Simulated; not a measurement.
# BrH3, a composed functional: a self-consistent calculation at fixed positions

Program: an electronic-structure code (development build), plane waves with its own PAW datasets. The system is an isolated atom, molecule or cluster in a periodic box.

## Input

Lengths are in Å, energies in eV and positions fractional. Keys for the starting density, mixing and convergence are left out.

```yaml
crystal:
  lattice:
    - [10.837903, 0.0, 0.0]
    - [0.0, 10.837903, 0.0]
    - [0.0, 0.0, 10.837903]
  atoms:
    - { symbol: Br, position: [0.5, 0.5, 0.5] }
    - { symbol: H, position: [0.641188917, 0.5, 0.5] }
    - { symbol: H, position: [0.429405541, 0.622273189, 0.5] }
    - { symbol: H, position: [0.429405541, 0.377726811, 0.5] }
kpoints:
  mp_grid: { grid: [1, 1, 1], shift: [0.0, 0.0, 0.0] }
magnetization:
  spin_polarized: false
scf:
  occupations: { method: gaussian, width: 0.0625 }
  lower_state_search: "off"
hamiltonian:
  pseudopotentials: { kind: paw }
  xc:
    exchange: { pbe: { weight: 1.0, kappa: 1.24, mu: 0.2149 } }
    correlation: pbesol
basis:
  ecutwfc: 420
```

## Result

- Free energy: -2834.4540 eV per cell, -708.6135 eV per atom (its zero depends on the PAW datasets)
- Energy extrapolated to zero smearing: -2834.4540 eV per cell
- Valence electrons: 10
- k-points at the start of the run: 1
- Spin: not polarised

Electrons near each atom are the smooth valence density's integral over a sphere (radii in Å: Br 1.40, H 0.66). The spheres may overlap, only waves up to 11 Å⁻¹ are summed, and the values aren't ionic charges.

| Atom | Electrons |
|---|---|
| Br 1 | 6.38 |
| H 2 | 0.68 |
| H 3 | 0.68 |
| H 4 | 0.68 |

Long-wave Fourier components of the smooth valence density, as its integral over the cell times exp(-iG·r), in electrons:

| h k l | d, Å | Re | Im |
|---|---|---|---|
| 0 0 1 | 10.838 | -9.37 | 0.00 |
| 0 1 0 | 10.838 | -8.75 | 0.00 |
| 1 0 0 | 10.838 | -8.75 | -0.10 |
| 0 1 1 | 7.664 | 8.21 | 0.00 |
| 0 1 -1 | 7.664 | 8.21 | 0.00 |
| 1 0 1 | 7.664 | 8.21 | 0.09 |
| 1 0 -1 | 7.664 | 8.21 | 0.09 |
| 1 1 0 | 7.664 | 7.69 | -0.18 |
| 1 -1 0 | 7.664 | 7.69 | -0.18 |
| 1 1 1 | 6.257 | -7.21 | 0.17 |
| 1 1 -1 | 6.257 | -7.21 | 0.17 |
| 1 -1 1 | 6.257 | -7.21 | 0.17 |
| 1 -1 -1 | 6.257 | -7.21 | 0.17 |
| 0 0 2 | 5.419 | 7.77 | 0.00 |

This state isn't known to be the ground state.
